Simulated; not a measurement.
# Be2AgCs2Br6, a composed functional: a self-consistent calculation at fixed positions

Program: an electronic-structure code (development build), plane waves with its own PAW datasets. The cell is a crystal's, with a point defect. It was generated, and needn't be a real material.

## Input

Lengths are in Å, energies in eV and positions fractional. Keys for the starting density, mixing and convergence are left out.

```yaml
crystal:
  lattice:
    - [-0.076036, 5.431327, 5.510854]
    - [5.231915, 0.012027, 5.422791]
    - [5.299281, 5.41063, -0.05534]
  atoms:
    - { symbol: Be, position: [0.00073, 0.01908, 0.987327] }
    - { symbol: Ag, position: [0.50181, 0.510249, 0.495533] }
    - { symbol: Cs, position: [0.264022, 0.251735, 0.235431] }
    - { symbol: Cs, position: [0.74267, 0.748966, 0.731699] }
    - { symbol: Br, position: [0.2577, 0.754156, 0.239025] }
    - { symbol: Br, position: [0.251927, 0.749615, 0.744431] }
    - { symbol: Br, position: [0.745198, 0.252723, 0.749637] }
    - { symbol: Br, position: [0.743808, 0.257241, 0.250378] }
    - { symbol: Br, position: [0.253457, 0.245561, 0.748801] }
    - { symbol: Br, position: [0.753372, 0.761537, 0.238353] }
    - { symbol: Be, position: [0.720997, 0.009804, 0.994135] }
kpoints:
  mp_grid: { grid: [3, 3, 3], shift: [0.5, 0.5, 0.0] }
magnetization:
  spin_polarized: false
scf:
  occupations: { method: fermi_dirac, width: 0.0564 }
  lower_state_search: "off"
hamiltonian:
  pseudopotentials: { kind: paw }
  xc: { exchange: { slater: 0.83, pbe: 0.17 }, correlation: lyp }
total_charge: -1
basis:
  ecutwfc: 420
```

## Result

- Free energy: -34614.3856 eV per cell, -3146.7623 eV per atom (its zero depends on the PAW datasets)
- Energy extrapolated to zero smearing: -34614.3733 eV per cell
- Valence electrons: 84
- k-points at the start of the run: 14
- Spin: not polarised

Electrons near each atom are the smooth valence density's integral over a sphere (radii in Å: Be 1.31, Ag 1.40, Cs 1.40, Br 1.40). The spheres may overlap, only waves up to 11 Å⁻¹ are summed, and the values aren't ionic charges.

| Atom | Electrons |
|---|---|
| Be 1 | 1.47 |
| Ag 2 | 18.15 |
| Cs 3 | 6.67 |
| Cs 4 | 6.67 |
| Br 5 | 6.07 |
| Br 6 | 6.10 |
| Br 7 | 6.26 |
| Br 8 | 6.09 |
| Br 9 | 6.06 |
| Br 10 | 6.24 |
| Be 11 | 2.80 |

Long-wave Fourier components of the smooth valence density, as its integral over the cell times exp(-iG·r), in electrons:

| h k l | d, Å | Re | Im |
|---|---|---|---|
| 1 0 0 | 6.309 | -17.6 | 1.43 |
| 0 0 1 | 6.278 | -13.8 | -0.32 |
| 1 1 1 | 6.191 | -14.8 | 2.08 |
| 0 1 0 | 6.174 | -13.9 | 0.87 |
| 1 1 0 | 5.493 | 16.4 | 0.30 |
| 1 0 1 | 5.415 | 16.2 | 0.95 |
| 0 1 1 | 5.302 | 17.6 | -1.50 |
| 2 1 1 | 3.868 | 15.3 | -0.18 |
| 1 0 -1 | 3.866 | 15.8 | -0.58 |
| 0 1 -1 | 3.845 | 17.0 | -1.86 |
| 1 -1 0 | 3.791 | 15.6 | 1.29 |
| 1 1 2 | 3.786 | 15.5 | 2.06 |
| 1 2 1 | 3.765 | 15.6 | 0.08 |
| 2 1 0 | 3.328 | -13.6 | 1.18 |

This state isn't known to be the ground state.
